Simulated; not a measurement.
# Na2H6SnO6, PBE: a self-consistent calculation at fixed positions

Program: an electronic-structure code (development build), plane waves with its own PAW datasets. The cell is disordered. It was generated, and needn't be a real material.

## Input

Lengths are in Å, energies in eV and positions fractional. Keys for the starting density, mixing and convergence are left out.

```yaml
crystal:
  lattice:
    - [5.208605, 0.604164, -0.164378]
    - [-0.545138, 4.917813, -0.138346]
    - [-0.375644, 0.024882, 5.622383]
  atoms:
    - { symbol: Na, position: [0.052905, 0.708452, 0.505379] }
    - { symbol: Na, position: [0.509444, 0.38146, 0.8227] }
    - { symbol: H, position: [0.167943, 0.136075, 0.638065] }
    - { symbol: H, position: [0.353724, 0.337467, 0.419917] }
    - { symbol: H, position: [0.782827, 0.315939, 0.523712] }
    - { symbol: H, position: [0.081164, 0.266158, 0.822174] }
    - { symbol: H, position: [0.908915, 0.061414, 0.78529] }
    - { symbol: H, position: [0.934152, 0.485788, 0.829923] }
    - { symbol: Sn, position: [0.028239, 0.200936, 0.181157] }
    - { symbol: O, position: [0.652983, 0.989117, 0.571627] }
    - { symbol: O, position: [0.340928, 0.550049, 0.197442] }
    - { symbol: O, position: [0.566922, 0.651626, 0.44786] }
    - { symbol: O, position: [0.165526, 0.830846, 0.948269] }
    - { symbol: O, position: [0.698927, 0.915361, 0.944124] }
    - { symbol: O, position: [0.601956, 0.293369, 0.27458] }
kpoints:
  mp_grid: { grid: [4, 4, 3], shift: [0.5, 0.0, 0.5] }
magnetization:
  spin_polarized: false
scf:
  occupations: { method: fermi_dirac }
  lower_state_search: "off"
hamiltonian:
  pseudopotentials: { kind: paw }
  xc: pbe
basis:
  ecutwfc: 420
```

## Result

- Free energy: -12473.2285 eV per cell, -831.5486 eV per atom (its zero depends on the PAW datasets)
- Energy extrapolated to zero smearing: -12473.1280 eV per cell
- Valence electrons: 74
- k-points at the start of the run: 24
- Spin: not polarised

Electrons near each atom are the smooth valence density's integral over a sphere (radii in Å: Na 1.40, H 0.66, Sn 1.40, O 0.95). The spheres may overlap, only waves up to 11 Å⁻¹ are summed, and the values aren't ionic charges.

| Atom | Electrons |
|---|---|
| Na 1 | 8.31 |
| Na 2 | 8.32 |
| H 3 | 0.55 |
| H 4 | 0.48 |
| H 5 | 0.46 |
| H 6 | 0.58 |
| H 7 | 0.46 |
| H 8 | 0.53 |
| Sn 9 | 12.07 |
| O 10 | 5.30 |
| O 11 | 5.37 |
| O 12 | 5.32 |
| O 13 | 5.33 |
| O 14 | 5.30 |
| O 15 | 5.39 |

Long-wave Fourier components of the smooth valence density, as its integral over the cell times exp(-iG·r), in electrons:

| h k l | d, Å | Re | Im |
|---|---|---|---|
| 0 0 1 | 5.608 | 0.58 | -6.56 |
| 1 0 0 | 5.221 | -1.47 | 1.52 |
| 0 1 0 | 4.949 | -1.63 | -2.64 |
| 1 0 -1 | 4.021 | 6.60 | 0.96 |
| 0 1 -1 | 3.740 | 11.2 | -12.0 |
| 0 1 1 | 3.682 | -3.19 | -4.20 |
| 1 0 1 | 3.649 | -2.33 | -10.3 |
| 1 1 0 | 3.600 | 13.4 | 9.37 |
| 1 -1 0 | 3.584 | 5.54 | 4.96 |
| 1 1 -1 | 3.143 | 14.0 | 0.46 |
| 1 -1 -1 | 3.099 | -4.68 | 5.30 |
| 1 -1 1 | 2.947 | 13.7 | 2.59 |
| 1 1 1 | 2.927 | -3.34 | -7.98 |
| 0 0 2 | 2.804 | 2.33 | 2.93 |

This state isn't known to be the ground state.
